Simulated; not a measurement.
# C8Sc6Os2, a composed functional: a self-consistent calculation at fixed positions

Program: an electronic-structure code (development build), plane waves with its own PAW datasets. The cell is a known structure type with other elements put in, at an estimated volume. It was generated, and needn't be a real material.

## Input

Lengths are in Å, energies in eV and positions fractional. Keys for the starting density, mixing and convergence are left out.

```yaml
crystal:
  lattice:
    - [5.67218786, 0.0, 0.0]
    - [2.83609393, -6.20623282, 0.0]
    - [1.57108092, 0.0, -5.4502657]
  atoms:
    - { symbol: C, position: [0.2888, 0.2596, 0.9222] }
    - { symbol: C, position: [0.4516, 0.2596, 0.0778] }
    - { symbol: C, position: [0.7112, 0.7404, 0.0778] }
    - { symbol: C, position: [0.5484, 0.7404, 0.9222] }
    - { symbol: Sc, position: [0.3101, 0.3798, 0.5] }
    - { symbol: Sc, position: [0.6899, 0.6202, 0.5] }
    - { symbol: Sc, position: [0.7575, 0.0, 0.7575] }
    - { symbol: Sc, position: [0.2425, 0.0, 0.2425] }
    - { symbol: C, position: [0.0494, 0.742, 0.4205] }
    - { symbol: C, position: [0.2086, 0.742, 0.5795] }
    - { symbol: C, position: [0.9506, 0.258, 0.5795] }
    - { symbol: C, position: [0.7914, 0.258, 0.4205] }
    - { symbol: Os, position: [0.26674, 0.0, 0.73315] }
    - { symbol: Os, position: [0.73326, 0.0, 0.26685] }
    - { symbol: Sc, position: [0.18895, 0.6221, 0.0] }
    - { symbol: Sc, position: [0.81105, 0.3779, 0.0] }
kpoints:
  mp_grid: { grid: [4, 3, 4], shift: [0.5, 0.5, 0.5] }
magnetization:
  spin_polarized: false
scf:
  occupations: { method: fermi_dirac, width: 0.0349 }
  lower_state_search: "off"
hamiltonian:
  pseudopotentials: { kind: paw }
  xc: { exchange: r2scan, correlation: pbe }
basis:
  ecutwfc: 500
```

## Result

- Free energy: -37657.4690 eV per cell, -2353.5918 eV per atom (its zero depends on the PAW datasets)
- Energy extrapolated to zero smearing: -37657.4557 eV per cell
- Valence electrons: 130
- k-points at the start of the run: 24
- Spin: not polarised

Electrons near each atom are the smooth valence density's integral over a sphere (radii in Å: C 1.06, Sc 1.40, Os 1.40). The spheres may overlap, only waves up to 11 Å⁻¹ are summed, and the values aren't ionic charges.

| Atom | Electrons |
|---|---|
| C 1 | 4.14 |
| C 2 | 4.14 |
| C 3 | 4.14 |
| C 4 | 4.14 |
| Sc 5 | 9.77 |
| Sc 6 | 9.77 |
| Sc 7 | 9.85 |
| Sc 8 | 9.85 |
| C 9 | 4.14 |
| C 10 | 4.14 |
| C 11 | 4.14 |
| C 12 | 4.14 |
| Os 13 | 15.06 |
| Os 14 | 15.06 |
| Sc 15 | 9.74 |
| Sc 16 | 9.74 |

Long-wave Fourier components of the smooth valence density, as its integral over the cell times exp(-iG·r), in electrons:

| h k l | d, Å | Re | Im |
|---|---|---|---|
| 0 1 0 | 6.206 | 17.8 | 0.00 |
| 0 0 1 | 5.450 | -1.92 | 0.00 |
| 1 0 0 | 4.990 | -1.71 | 0.00 |
| 1 1 0 | 4.990 | -1.71 | 0.00 |
| 1 0 1 | 4.257 | 10.8 | 0.00 |
| 1 1 1 | 4.257 | 10.8 | 0.00 |
| 0 1 1 | 4.095 | -1.71 | 0.00 |
| 0 1 -1 | 4.095 | -1.71 | 0.00 |
| 1 2 0 | 3.296 | -1.50 | 0.00 |
| 1 -1 0 | 3.296 | -1.50 | 0.00 |
| 1 0 -1 | 3.289 | -9.87 | 0.00 |
| 1 1 -1 | 3.289 | -9.86 | 0.00 |
| 0 2 0 | 3.103 | 13.9 | 0.00 |
| 1 2 1 | 3.056 | -9.74 | 0.00 |

This state isn't known to be the ground state.
